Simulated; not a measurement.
# Rh4O8Cd2, a composed functional: a self-consistent calculation at fixed positions

Program: an electronic-structure code (development build), plane waves with its own PAW datasets. The cell is a known structure type with other elements put in, at an estimated volume. It was generated, and needn't be a real material.

## Input

Lengths are in Å, energies in eV and positions fractional. Keys for the starting density, mixing and convergence are left out.

```yaml
crystal:
  lattice:
    - [0.0, 4.47460395, 4.47460395]
    - [4.47460395, 0.0, 4.47460395]
    - [4.47460395, 4.47460395, 0.0]
  atoms:
    - { symbol: Rh, position: [0.625, 0.625, 0.625] }
    - { symbol: Rh, position: [0.125, 0.625, 0.625] }
    - { symbol: Rh, position: [0.625, 0.625, 0.125] }
    - { symbol: Rh, position: [0.625, 0.125, 0.625] }
    - { symbol: O, position: [0.38, 0.38, 0.38] }
    - { symbol: O, position: [0.39, 0.87, 0.87] }
    - { symbol: O, position: [0.38, 0.38, 0.86] }
    - { symbol: O, position: [0.87, 0.39, 0.87] }
    - { symbol: O, position: [0.86, 0.38, 0.38] }
    - { symbol: O, position: [0.87, 0.87, 0.87] }
    - { symbol: O, position: [0.38, 0.86, 0.38] }
    - { symbol: O, position: [0.87, 0.87, 0.39] }
    - { symbol: Cd, position: [0.0, 0.0, 0.0] }
    - { symbol: Cd, position: [0.25, 0.25, 0.25] }
kpoints:
  mp_grid: { grid: [4, 4, 4], shift: [0.0, 0.0, 0.0] }
magnetization:
  spin_polarized: false
scf:
  occupations: { method: methfessel_paxton, width: 0.0104 }
  lower_state_search: "off"
hamiltonian:
  pseudopotentials: { kind: paw }
  xc: { exchange: r2scan, correlation: pbe }
basis:
  ecutwfc: 500
```

## Result

- Free energy: -46734.2101 eV per cell, -3338.1579 eV per atom (its zero depends on the PAW datasets)
- Energy extrapolated to zero smearing: -46734.2101 eV per cell
- Valence electrons: 156
- k-points at the start of the run: 8
- Spin: not polarised

Electrons near each atom are the smooth valence density's integral over a sphere (radii in Å: Rh 1.40, O 0.95, Cd 1.40). The spheres may overlap, only waves up to 11 Å⁻¹ are summed, and the values aren't ionic charges.

| Atom | Electrons |
|---|---|
| Rh 1 | 15.99 |
| Rh 2 | 15.99 |
| Rh 3 | 15.99 |
| Rh 4 | 15.99 |
| O 5 | 5.65 |
| O 6 | 5.65 |
| O 7 | 5.65 |
| O 8 | 5.65 |
| O 9 | 5.65 |
| O 10 | 5.65 |
| O 11 | 5.65 |
| O 12 | 5.65 |
| Cd 13 | 19.24 |
| Cd 14 | 19.24 |

Long-wave Fourier components of the smooth valence density, as its integral over the cell times exp(-iG·r), in electrons:

| h k l | d, Å | Re | Im |
|---|---|---|---|
| 0 0 1 | 5.167 | -4.43 | 4.43 |
| 0 1 0 | 5.167 | -4.43 | 4.43 |
| 1 0 0 | 5.167 | -4.43 | 4.43 |
| 1 1 1 | 5.167 | -4.43 | -4.43 |
| 0 1 -1 | 3.164 | 27.9 | 0.00 |
| 1 0 -1 | 3.164 | 27.9 | 0.00 |
| 1 1 2 | 3.164 | 27.9 | 0.00 |
| 1 2 1 | 3.164 | 27.9 | 0.00 |
| 1 -1 0 | 3.164 | 27.9 | 0.00 |
| 2 1 1 | 3.164 | 27.9 | 0.00 |
| 0 1 2 | 2.698 | 25.8 | 25.8 |
| 0 2 1 | 2.698 | 25.8 | 25.8 |
| 1 0 2 | 2.698 | 25.8 | 25.8 |
| 1 1 -1 | 2.698 | 25.8 | -25.8 |

This state isn't known to be the ground state.
